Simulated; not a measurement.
# Te2Ni6O12, PBE +U: a self-consistent calculation at fixed positions

Program: an electronic-structure code (development build), plane waves with its own PAW datasets. The cell matches entry 2211031 of the Crystallography Open Database, at 0.961 times its volume per atom.

## Input

Lengths are in Å, energies in eV and positions fractional. Keys for the starting density, mixing and convergence are left out.

```yaml
crystal:
  lattice:
    - [0.0, 2.91031996, 9.05608292]
    - [5.04083796, 0.0, 0.0]
    - [0.0, -2.91032982, 4.52804146]
  atoms:
    - { symbol: Te, position: [0.20852, 0.49995, 0.70847] }
    - { symbol: Te, position: [0.70852, 0.99995, 0.70847] }
    - { symbol: Ni, position: [0.0066, 0.49995, 0.50655] }
    - { symbol: Ni, position: [0.5066, 0.99995, 0.50655] }
    - { symbol: Ni, position: [0.2144, 0.0, 0.2144] }
    - { symbol: Ni, position: [0.7144, 0.5, 0.2144] }
    - { symbol: Ni, position: [0.01267, 5.0e-05, 0.01272] }
    - { symbol: Ni, position: [0.51267, 0.50005, 0.01272] }
    - { symbol: O, position: [0.11945, 0.79485, 0.6146] }
    - { symbol: O, position: [0.61945, 0.29485, 0.6146] }
    - { symbol: O, position: [0.26445, 0.35015, 0.3246] }
    - { symbol: O, position: [0.76445, 0.85015, 0.3246] }
    - { symbol: O, position: [0.4696, 0.855, 0.9143] }
    - { symbol: O, position: [0.9696, 0.355, 0.9143] }
    - { symbol: O, position: [0.26265, 0.17565, 0.8106] }
    - { symbol: O, position: [0.76265, 0.67565, 0.8106] }
    - { symbol: O, position: [0.12445, 0.68615, 0.087] }
    - { symbol: O, position: [0.62445, 0.18615, 0.087] }
    - { symbol: O, position: [0.4488, 0.6382, 0.4383] }
    - { symbol: O, position: [0.9488, 0.1382, 0.4383] }
kpoints:
  mp_grid: { grid: [3, 4, 4], shift: [0.0, 0.5, 0.0] }
magnetization:
  spin_polarized: true
scf:
  occupations: { method: fermi_dirac, width: 0.0742 }
hamiltonian:
  pseudopotentials: { kind: paw }
  xc: pbe
  hubbard:
    projectors: all-electron-ortho-atomic
    sites: [{ species: Ni, l: d, u_eff: 3.78 }]
basis:
  ecutwfc: 420
```

## Result

- Free energy: -55788.0155 eV per cell, -2789.4008 eV per atom (its zero depends on the PAW datasets)
- Energy extrapolated to zero smearing: -55788.0155 eV per cell
- Valence electrons: 212
- k-points at the start of the run: 24
- Spin: collinear

Electrons near each atom are the smooth valence density's integral over a sphere (radii in Å: Te 1.40, Ni 1.38, O 0.95). The spheres may overlap, only waves up to 11 Å⁻¹ are summed, and the values aren't ionic charges. The spin moments are the program's own, from other spheres that don't overlap.

| Atom | Electrons | Spin moment, μB |
|---|---|---|
| Te 1 | 15.50 | 0.01 |
| Te 2 | 15.50 | 0.01 |
| Ni 3 | 17.77 | 1.61 |
| Ni 4 | 17.77 | 1.61 |
| Ni 5 | 17.65 | 1.64 |
| Ni 6 | 17.65 | 1.64 |
| Ni 7 | 17.96 | -1.59 |
| Ni 8 | 17.96 | -1.59 |
| O 9 | 5.80 | 0.05 |
| O 10 | 5.80 | 0.05 |
| O 11 | 5.80 | 0.05 |
| O 12 | 5.80 | 0.05 |
| O 13 | 5.80 | 0.05 |
| O 14 | 5.80 | 0.05 |
| O 15 | 5.81 | 0.03 |
| O 16 | 5.81 | 0.03 |
| O 17 | 5.81 | 0.03 |
| O 18 | 5.81 | 0.03 |
| O 19 | 5.81 | 0.03 |
| O 20 | 5.81 | 0.03 |

Long-wave Fourier components of the smooth valence density, as its integral over the cell times exp(-iG·r), in electrons:

| h k l | d, Å | Re | Im |
|---|---|---|---|
| 2 0 1 | 4.528 | -0.06 | 2.00 |
| 1 1 0 | 4.156 | 0.31 | -5.47 |
| 1 -1 0 | 4.156 | 0.32 | -5.43 |
| 0 0 1 | 4.156 | 0.30 | -5.47 |
| 1 1 1 | 3.672 | 11.6 | -36.9 |
| 1 -1 1 | 3.672 | 11.6 | -36.9 |
| 2 0 0 | 3.672 | 11.6 | -36.9 |
| 2 0 2 | 2.680 | 68.8 | 18.8 |
| 3 1 1 | 2.680 | 68.8 | 18.8 |
| 3 -1 1 | 2.680 | 68.8 | 18.8 |
| 0 2 0 | 2.520 | 67.0 | -0.51 |
| 1 1 -1 | 2.520 | 67.0 | 0.52 |
| 1 -1 -1 | 2.520 | 67.0 | -0.53 |
| 3 1 2 | 2.307 | 7.61 | -10.5 |

This state isn't known to be the ground state.
